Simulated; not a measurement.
# Pb8Si4, a composed functional: a self-consistent calculation at fixed positions

Program: an electronic-structure code (development build), plane waves with its own PAW datasets. The cell is a known structure type with other elements put in, at an estimated volume. It was generated, and needn't be a real material.

## Input

Lengths are in Å, energies in eV and positions fractional. Keys for the starting density, mixing and convergence are left out.

```yaml
crystal:
  lattice:
    - [6.183246, 0.0, 0.0]
    - [-3.091623, 5.354849, 0.0]
    - [0.0, 0.0, 9.989748]
  atoms:
    - { symbol: Pb, position: [0.833, 0.666, 0.25] }
    - { symbol: Pb, position: [0.167, 0.833, 0.75] }
    - { symbol: Pb, position: [0.334, 0.167, 0.25] }
    - { symbol: Pb, position: [0.167, 0.334, 0.75] }
    - { symbol: Pb, position: [0.833, 0.167, 0.25] }
    - { symbol: Pb, position: [0.666, 0.833, 0.75] }
    - { symbol: Si, position: [0.3333, 0.6667, 0.063] }
    - { symbol: Si, position: [0.6666, 0.3333, 0.563] }
    - { symbol: Si, position: [0.3333, 0.6667, 0.437] }
    - { symbol: Si, position: [0.6667, 0.3334, 0.937] }
    - { symbol: Pb, position: [0.0, 0.0, 0.0] }
    - { symbol: Pb, position: [0.0, 0.0, 0.5] }
kpoints:
  mp_grid: { grid: [4, 4, 2], shift: [0.0, 0.0, 0.5] }
magnetization:
  spin_polarized: false
scf:
  occupations: { method: fermi_dirac, width: 0.0933 }
  lower_state_search: "off"
hamiltonian:
  pseudopotentials: { kind: paw }
  xc: { exchange: r2scan, correlation: pbe }
basis:
  ecutwfc: 500
```

## Result

- Free energy: -97897.3760 eV per cell, -8158.1147 eV per atom (its zero depends on the PAW datasets)
- Energy extrapolated to zero smearing: -97897.2672 eV per cell
- Valence electrons: 128
- k-points at the start of the run: 10
- Spin: not polarised

Electrons near each atom are the smooth valence density's integral over a sphere (radii in Å: Pb 1.40, Si 1.40). The spheres may overlap, only waves up to 11 Å⁻¹ are summed, and the values aren't ionic charges.

| Atom | Electrons |
|---|---|
| Pb 1 | 12.05 |
| Pb 2 | 12.05 |
| Pb 3 | 12.05 |
| Pb 4 | 12.05 |
| Pb 5 | 12.05 |
| Pb 6 | 12.05 |
| Si 7 | 2.66 |
| Si 8 | 2.66 |
| Si 9 | 2.66 |
| Si 10 | 2.66 |
| Pb 11 | 12.07 |
| Pb 12 | 12.07 |

Long-wave Fourier components of the smooth valence density, as its integral over the cell times exp(-iG·r), in electrons:

| h k l | d, Å | Re | Im |
|---|---|---|---|
| 0 1 0 | 5.355 | 28.0 | 0.00 |
| 1 0 0 | 5.355 | 28.0 | 0.00 |
| 1 -1 0 | 5.355 | 28.0 | 0.00 |
| 0 0 2 | 4.995 | -36.2 | 0.00 |
| 0 1 1 | 4.720 | -15.1 | 0.00 |
| 0 1 -1 | 4.720 | 15.1 | 0.00 |
| 1 0 1 | 4.720 | 15.1 | 0.00 |
| 1 0 -1 | 4.720 | -15.1 | 0.00 |
| 1 -1 1 | 4.720 | -15.1 | 0.00 |
| 1 -1 -1 | 4.720 | 15.1 | 0.00 |
| 0 1 2 | 3.652 | 6.82 | 0.00 |
| 0 1 -2 | 3.652 | 6.82 | 0.00 |
| 1 0 2 | 3.652 | 6.82 | 0.00 |
| 1 0 -2 | 3.652 | 6.82 | 0.00 |

This state isn't known to be the ground state.
